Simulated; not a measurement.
# Ba2YO6Ru, r2SCAN +U: a self-consistent calculation at fixed positions

Program: an electronic-structure code (development build), plane waves with its own PAW datasets. The cell is a known structure type with other elements put in, at an estimated volume. It was generated, and needn't be a real material.

## Input

Lengths are in Å, energies in eV and positions fractional. Keys for the starting density, mixing and convergence are left out.

```yaml
crystal:
  lattice:
    - [0.0, 4.097289, 4.097289]
    - [4.097289, 0.0, 4.097289]
    - [4.097289, 4.097289, 0.0]
  atoms:
    - { symbol: Ba, position: [0.25, 0.25, 0.25] }
    - { symbol: Ba, position: [0.75, 0.75, 0.75] }
    - { symbol: "Y", position: [0.5, 0.5, 0.5] }
    - { symbol: O, position: [0.75, 0.25, 0.25] }
    - { symbol: O, position: [0.25, 0.75, 0.25] }
    - { symbol: O, position: [0.25, 0.75, 0.75] }
    - { symbol: O, position: [0.75, 0.25, 0.75] }
    - { symbol: O, position: [0.25, 0.25, 0.75] }
    - { symbol: O, position: [0.75, 0.75, 0.25] }
    - { symbol: Ru, position: [0.0, 0.0, 0.0] }
kpoints:
  mp_grid: { grid: [4, 4, 4], shift: [0.0, 0.0, 0.0] }
magnetization:
  spin_polarized: true
scf:
  occupations: { method: fermi_dirac }
hamiltonian:
  pseudopotentials: { kind: paw }
  xc: r2scan
  hubbard:
    projectors: atomic
    sites: [{ species: Ru, l: d, u_eff: 3.39 }]
    double_counting: amf
basis:
  ecutwfc: 500
```

## Result

- Free energy: -25101.0528 eV per cell, -2510.1053 eV per atom (its zero depends on the PAW datasets)
- Energy extrapolated to zero smearing: -25101.0516 eV per cell
- Valence electrons: 83
- k-points at the start of the run: 8
- Spin: collinear
- Total spin moment of the cell: about 3.0 μB

Electrons near each atom are the smooth valence density's integral over a sphere (radii in Å: Ba 1.40, Y 1.40, O 0.95, Ru 1.40). The spheres may overlap, only waves up to 11 Å⁻¹ are summed, and the values aren't ionic charges. The spin moments are the program's own, from other spheres that don't overlap.

| Atom | Electrons | Spin moment, μB |
|---|---|---|
| Ba 1 | 7.39 | 0.00 |
| Ba 2 | 7.39 | 0.00 |
| Y 3 | 9.92 | 0.00 |
| O 4 | 5.74 | 0.14 |
| O 5 | 5.74 | 0.14 |
| O 6 | 5.74 | 0.14 |
| O 7 | 5.74 | 0.14 |
| O 8 | 5.74 | 0.14 |
| O 9 | 5.74 | 0.14 |
| Ru 10 | 15.18 | 1.61 |

Eigenvalues of the Hubbard occupation matrices (spin up; spin down):

- Ru 10 4d: 0.66 0.66 0.99 0.99 0.99; 0.45 0.45 0.45 0.67 0.67

Long-wave Fourier components of the smooth valence density, as its integral over the cell times exp(-iG·r), in electrons:

| h k l | d, Å | Re | Im |
|---|---|---|---|
| 0 0 1 | 4.731 | 4.66 | 0.00 |
| 0 1 0 | 4.731 | 4.66 | 0.00 |
| 1 0 0 | 4.731 | 4.66 | 0.00 |
| 1 1 1 | 4.731 | 4.66 | 0.00 |
| 0 1 1 | 4.097 | 18.5 | 0.00 |
| 1 0 1 | 4.097 | 18.5 | 0.00 |
| 1 1 0 | 4.097 | 18.5 | 0.00 |
| 0 1 -1 | 2.897 | 11.7 | 0.00 |
| 1 0 -1 | 2.897 | 11.7 | 0.00 |
| 1 1 2 | 2.897 | 11.7 | 0.00 |
| 1 2 1 | 2.897 | 11.7 | 0.00 |
| 1 -1 0 | 2.897 | 11.7 | 0.00 |
| 2 1 1 | 2.897 | 11.7 | 0.00 |
| 0 1 2 | 2.471 | 3.52 | 0.00 |

This state isn't known to be the ground state.
